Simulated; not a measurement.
# Rb2Cl6Ru2, PBE with spin-orbit coupling: a self-consistent calculation at fixed positions

Program: an electronic-structure code (development build), plane waves with its own PAW datasets. The cell is a known structure type with other elements put in, then strained and with its atoms displaced. It was generated, and needn't be a real material.

## Input

Lengths are in Å, energies in eV and positions fractional. Keys for the starting density, mixing and convergence are left out.

```yaml
crystal:
  lattice:
    - [6.982329, -0.001257, 2.3e-05]
    - [-3.492253, 6.048304, -0.000519]
    - [1.9e-05, -0.000498, 5.930695]
  atoms:
    - { symbol: Rb, position: [0.341223, 0.653933, 0.7511] }
    - { symbol: Rb, position: [0.673679, 0.344781, 0.2496] }
    - { symbol: Cl, position: [0.158912, 0.849486, 0.248702] }
    - { symbol: Cl, position: [0.320414, 0.158103, 0.749195] }
    - { symbol: Cl, position: [0.145438, 0.30628, 0.240178] }
    - { symbol: Cl, position: [0.841775, 0.148187, 0.751848] }
    - { symbol: Cl, position: [0.686368, 0.846153, 0.242819] }
    - { symbol: Cl, position: [0.840736, 0.698424, 0.748049] }
    - { symbol: Ru, position: [0.001624, 0.998755, 0.001418] }
    - { symbol: Ru, position: [0.003367, 0.992231, 0.49392] }
kpoints:
  mp_grid: { grid: [3, 3, 3], shift: [0.0, 0.0, 0.5] }
magnetization:
  noncollinear: true
  spin_orbit: true
scf:
  occupations: { method: methfessel_paxton, width: 0.016 }
hamiltonian:
  pseudopotentials: { kind: paw_fr }
  xc: pbe
total_charge: 2
basis:
  ecutwfc: 420
```

## Result

- Free energy: -24795.6667 eV per cell, -2479.5667 eV per atom (its zero depends on the PAW datasets)
- Energy extrapolated to zero smearing: -24795.6665 eV per cell
- Valence electrons: 90
- k-points at the start of the run: 14
- Spin: spinor wavefunctions, with every site's spin moment under 0.01 μB

Electrons near each atom are the smooth valence density's integral over a sphere (radii in Å: Rb 1.40, Cl 1.28, Ru 1.40). The spheres may overlap, only waves up to 11 Å⁻¹ are summed, and the values aren't ionic charges.

| Atom | Electrons |
|---|---|
| Rb 1 | 7.41 |
| Rb 2 | 7.41 |
| Cl 3 | 6.24 |
| Cl 4 | 6.17 |
| Cl 5 | 6.21 |
| Cl 6 | 6.18 |
| Cl 7 | 6.19 |
| Cl 8 | 6.24 |
| Ru 9 | 15.10 |
| Ru 10 | 15.04 |

Long-wave Fourier components of the smooth valence density, as its integral over the cell times exp(-iG·r), in electrons:

| h k l | d, Å | Re | Im |
|---|---|---|---|
| 1 -1 0 | 6.048 | 30.3 | -0.50 |
| 0 1 0 | 6.048 | 29.2 | 0.74 |
| 1 0 0 | 6.046 | 28.8 | 0.29 |
| 0 0 1 | 5.931 | 0.71 | -0.61 |
| 0 1 -1 | 4.235 | 2.91 | -0.12 |
| 1 -1 1 | 4.235 | -3.28 | 1.62 |
| 1 -1 -1 | 4.234 | 3.70 | 0.75 |
| 0 1 1 | 4.234 | -2.76 | -1.14 |
| 1 0 -1 | 4.234 | -2.74 | 1.63 |
| 1 0 1 | 4.234 | 2.97 | -1.50 |
| 1 -2 0 | 3.492 | 23.3 | -2.51 |
| 2 -1 0 | 3.491 | 23.0 | -1.09 |
| 1 1 0 | 3.491 | 23.3 | -0.04 |
| 2 -2 0 | 3.024 | 3.31 | -1.25 |

A later search on this cell and these settings reached a state 2.4 meV per atom lower, so the state above isn't the ground state.
